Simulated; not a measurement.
# Se4Sb2Tl2, r2SCAN with spin-orbit coupling: a self-consistent calculation at fixed positions

Program: an electronic-structure code (development build), plane waves with its own PAW datasets. The cell matches entry 1530590 of the Crystallography Open Database, at 0.975 times its volume per atom.

## Input

Lengths are in Å, energies in eV and positions fractional. Keys for the starting density, mixing and convergence are left out.

```yaml
crystal:
  lattice:
    - [4.145079, 0.0, 0.0]
    - [0.0, 4.462405, 0.0]
    - [0.0, 0.0, 11.899747]
  atoms:
    - { symbol: Se, position: [0.0, 0.5, 0.272] }
    - { symbol: Se, position: [0.5, 0.5, 0.772] }
    - { symbol: Se, position: [0.0, 0.5, 0.728] }
    - { symbol: Se, position: [0.5, 0.5, 0.228] }
    - { symbol: Sb, position: [0.0, 0.0, 0.0] }
    - { symbol: Sb, position: [0.5, 0.0, 0.5] }
    - { symbol: Tl, position: [0.5, 0.5, 0.0] }
    - { symbol: Tl, position: [0.0, 0.5, 0.5] }
kpoints:
  mp_grid: { grid: [4, 4, 2], shift: [0.0, 0.5, 0.0] }
magnetization:
  noncollinear: true
  spin_orbit: true
scf:
  occupations: { method: fermi_dirac }
hamiltonian:
  pseudopotentials: { kind: paw_fr }
  xc: r2scan
basis:
  ecutwfc: 500
```

## Result

- Free energy: -57721.0547 eV per cell, -7215.1318 eV per atom (its zero depends on the PAW datasets)
- Energy extrapolated to zero smearing: -57720.9353 eV per cell
- Valence electrons: 120
- k-points at the start of the run: 12
- Spin: spinor wavefunctions, with every site's spin moment under 0.01 μB

Electrons near each atom are the smooth valence density's integral over a sphere (radii in Å: Se 1.40, Sb 1.40, Tl 1.40). The spheres may overlap, only waves up to 11 Å⁻¹ are summed, and the values aren't ionic charges.

| Atom | Electrons |
|---|---|
| Se 1 | 15.55 |
| Se 2 | 15.55 |
| Se 3 | 15.55 |
| Se 4 | 15.55 |
| Sb 5 | 12.95 |
| Sb 6 | 12.95 |
| Tl 7 | 11.37 |
| Tl 8 | 11.37 |

Long-wave Fourier components of the smooth valence density, as the integral over the cell of the density times exp(-iG·r), in electrons:

| h k l | d, Å | Re | Im |
|---|---|---|---|
| 0 0 2 | 5.950 | -7.82 | 0.00 |
| 0 1 0 | 4.462 | -48.6 | 0.00 |
| 1 0 1 | 3.914 | -3.01 | 0.00 |
| 1 0 -1 | 3.914 | -3.01 | 0.00 |
| 0 1 2 | 3.570 | 49.8 | 0.00 |
| 0 1 -2 | 3.570 | 49.8 | 0.00 |
| 0 0 4 | 2.975 | 68.1 | 0.00 |
| 1 1 1 | 2.943 | 36.8 | 0.00 |
| 1 1 -1 | 2.943 | 36.8 | 0.00 |
| 1 -1 1 | 2.943 | 36.8 | 0.00 |
| 1 -1 -1 | 2.943 | 36.8 | 0.00 |
| 1 0 3 | 2.866 | 21.0 | 0.00 |
| 1 0 -3 | 2.866 | 21.0 | 0.00 |
| 0 1 4 | 2.475 | -28.1 | 0.00 |

A later search on this cell and these settings reached a state 32 meV per atom lower, so the state above isn't the ground state.
